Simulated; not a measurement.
# Cu2Al2S4, PBEsol: a self-consistent calculation at fixed positions

Program: an electronic-structure code (development build), plane waves with its own PAW datasets. The cell matches entry 9009930 of the Crystallography Open Database, at 1.022 times its volume per atom.

## Input

Lengths are in Å, energies in eV and positions fractional. Keys for the starting density, mixing and convergence are left out.

```yaml
crystal:
  lattice:
    - [0.0, 5.372185, 0.0]
    - [5.372185, 0.0, 0.0]
    - [2.686092, 2.686092, -5.259777]
  atoms:
    - { symbol: Cu, position: [0.0, 0.0, 0.0], spin: 1, spin_axis: [0.25521, 0.66075, -0.70589] }
    - { symbol: Cu, position: [0.75, 0.25, 0.5], spin: 1, spin_axis: [0.71395, 0.64082, 0.28219] }
    - { symbol: Al, position: [0.5, 0.5, 0.0] }
    - { symbol: Al, position: [0.25, 0.75, 0.5] }
    - { symbol: S, position: [0.375, 0.393, 0.75] }
    - { symbol: S, position: [0.607, 0.125, 0.25] }
    - { symbol: S, position: [0.875, 0.857, 0.75] }
    - { symbol: S, position: [0.143, 0.625, 0.25] }
kpoints:
  mp_grid: { grid: [4, 4, 4], shift: [0.0, 0.0, 0.0] }
magnetization:
  noncollinear: true
  spin_orbit: false
scf:
  occupations: { method: methfessel_paxton, width: 0.2378 }
hamiltonian:
  pseudopotentials: { kind: paw }
  xc: pbesol
basis:
  ecutwfc: 420
```

## Result

- Free energy: -17772.6317 eV per cell, -2221.5790 eV per atom (its zero depends on the PAW datasets)
- Energy extrapolated to zero smearing: -17772.6317 eV per cell
- Valence electrons: 68
- k-points at the start of the run: 13
- Spin: spinor wavefunctions, with every site's spin moment under 0.01 μB

Electrons near each atom are the smooth valence density's integral over a sphere (radii in Å: Cu 1.40, Al 1.40, S 1.32). The spheres may overlap, only waves up to 11 Å⁻¹ are summed, and the values aren't ionic charges.

| Atom | Electrons |
|---|---|
| Cu 1 | 18.61 |
| Cu 2 | 18.61 |
| Al 3 | 2.52 |
| Al 4 | 2.52 |
| S 5 | 5.51 |
| S 6 | 5.51 |
| S 7 | 5.51 |
| S 8 | 5.51 |

Long-wave Fourier components of the smooth valence density, as its integral over the cell times exp(-iG·r), in electrons:

| h k l | d, Å | Re | Im |
|---|---|---|---|
| 0 1 0 | 4.784 | 14.8 | -14.8 |
| 0 1 1 | 4.784 | 14.8 | 14.8 |
| 1 0 0 | 4.784 | 14.8 | 14.8 |
| 1 0 1 | 4.784 | 14.8 | -14.8 |
| 1 1 0 | 3.079 | 30.5 | 11.0 |
| 1 1 2 | 3.079 | 30.5 | -11.0 |
| 1 -1 1 | 3.079 | 30.5 | 11.0 |
| 1 -1 -1 | 3.079 | 30.5 | -11.0 |
| 0 1 2 | 2.936 | 14.5 | -14.5 |
| 0 1 -1 | 2.936 | 14.5 | 14.5 |
| 1 0 2 | 2.936 | 14.5 | 14.5 |
| 1 0 -1 | 2.936 | 14.5 | -14.5 |
| 0 2 1 | 2.686 | 19.8 | 0.00 |
| 2 0 1 | 2.686 | 19.8 | 0.00 |

This state isn't known to be the ground state.
